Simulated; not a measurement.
# VSe6AgN2, r2SCANh: a self-consistent calculation at fixed positions

Program: an electronic-structure code (development build), plane waves with its own PAW datasets. The cell is a known structure type with other elements put in, at an estimated volume. It was generated, and needn't be a real material.

## Input

Lengths are in Å, energies in eV and positions fractional. Keys for the starting density, mixing and convergence are left out.

```yaml
crystal:
  lattice:
    - [6.147919, 0.0, 0.0]
    - [3.073959, -5.343149, 0.0]
    - [1.959142, 0.0, -6.480823]
  atoms:
    - { symbol: V, position: [0.327, 0.346, 0.0] }
    - { symbol: Se, position: [0.3872, 0.6594, 0.7402] }
    - { symbol: Se, position: [0.9534, 0.6594, 0.2598] }
    - { symbol: Ag, position: [0.668, 0.664, 0.0] }
    - { symbol: Se, position: [0.7231, 0.0476, 0.7484] }
    - { symbol: Se, position: [0.2293, 0.0476, 0.2516] }
    - { symbol: "N", position: [0.0511, 0.0, 0.8354] }
    - { symbol: "N", position: [0.9489, 0.0, 0.1646] }
    - { symbol: Se, position: [0.5641, 0.3214, 0.2547] }
    - { symbol: Se, position: [0.1145, 0.3214, 0.7453] }
kpoints:
  mp_grid: { grid: [2, 2, 2], shift: [0, 0, 0] }
magnetization:
  spin_polarized: false
scf:
  occupations: { method: fermi_dirac }
hamiltonian:
  pseudopotentials: { kind: paw }
  xc: r2scanh
basis:
  ecutwfc: 500
```

## Result

The hybrid ran on the mesh above. Its free energy and density were then corrected to a 4×4×3 mesh, by adding the change that an r2SCAN run showed between the two meshes.

- Free energy: -44151.2569 eV per cell, -4415.1257 eV per atom (its zero depends on the PAW datasets)
- Valence electrons: 138
- k-points at the start of the run: 6
- Spin: not polarised

Electrons near each atom are the smooth valence density's integral over a sphere (radii in Å: V 1.40, Se 1.40, Ag 1.40, N 1.02). The spheres may overlap, only waves up to 11 Å⁻¹ are summed, and the values aren't ionic charges.

| Atom | Electrons |
|---|---|
| V 1 | 12.21 |
| Se 2 | 14.91 |
| Se 3 | 14.91 |
| Ag 4 | 18.01 |
| Se 5 | 14.90 |
| Se 6 | 14.90 |
| N 7 | 4.49 |
| N 8 | 4.49 |
| Se 9 | 14.87 |
| Se 10 | 14.87 |

Long-wave Fourier components of the smooth valence density, as its integral over the cell times exp(-iG·r), in electrons:

| h k l | d, Å | Re | Im |
|---|---|---|---|
| 0 0 1 | 6.481 | 30.5 | 0.00 |
| 0 1 0 | 5.343 | -6.52 | -4.71 |
| 1 0 0 | 5.155 | -5.09 | -4.12 |
| 1 1 0 | 5.155 | -5.09 | 4.12 |
| 1 0 1 | 4.649 | -6.37 | 0.37 |
| 1 1 1 | 4.649 | -6.37 | -0.37 |
| 0 1 1 | 4.123 | -8.44 | 4.18 |
| 0 1 -1 | 4.123 | -8.44 | 4.18 |
| 1 0 -1 | 3.613 | -9.90 | 8.55 |
| 1 1 -1 | 3.613 | -9.90 | -8.55 |
| 0 0 2 | 3.240 | -48.7 | 0.00 |
| 1 0 2 | 3.123 | -12.8 | 12.1 |
| 1 1 2 | 3.123 | -12.8 | -12.1 |
| 1 2 0 | 3.047 | 25.9 | -0.43 |

This state isn't known to be the ground state.
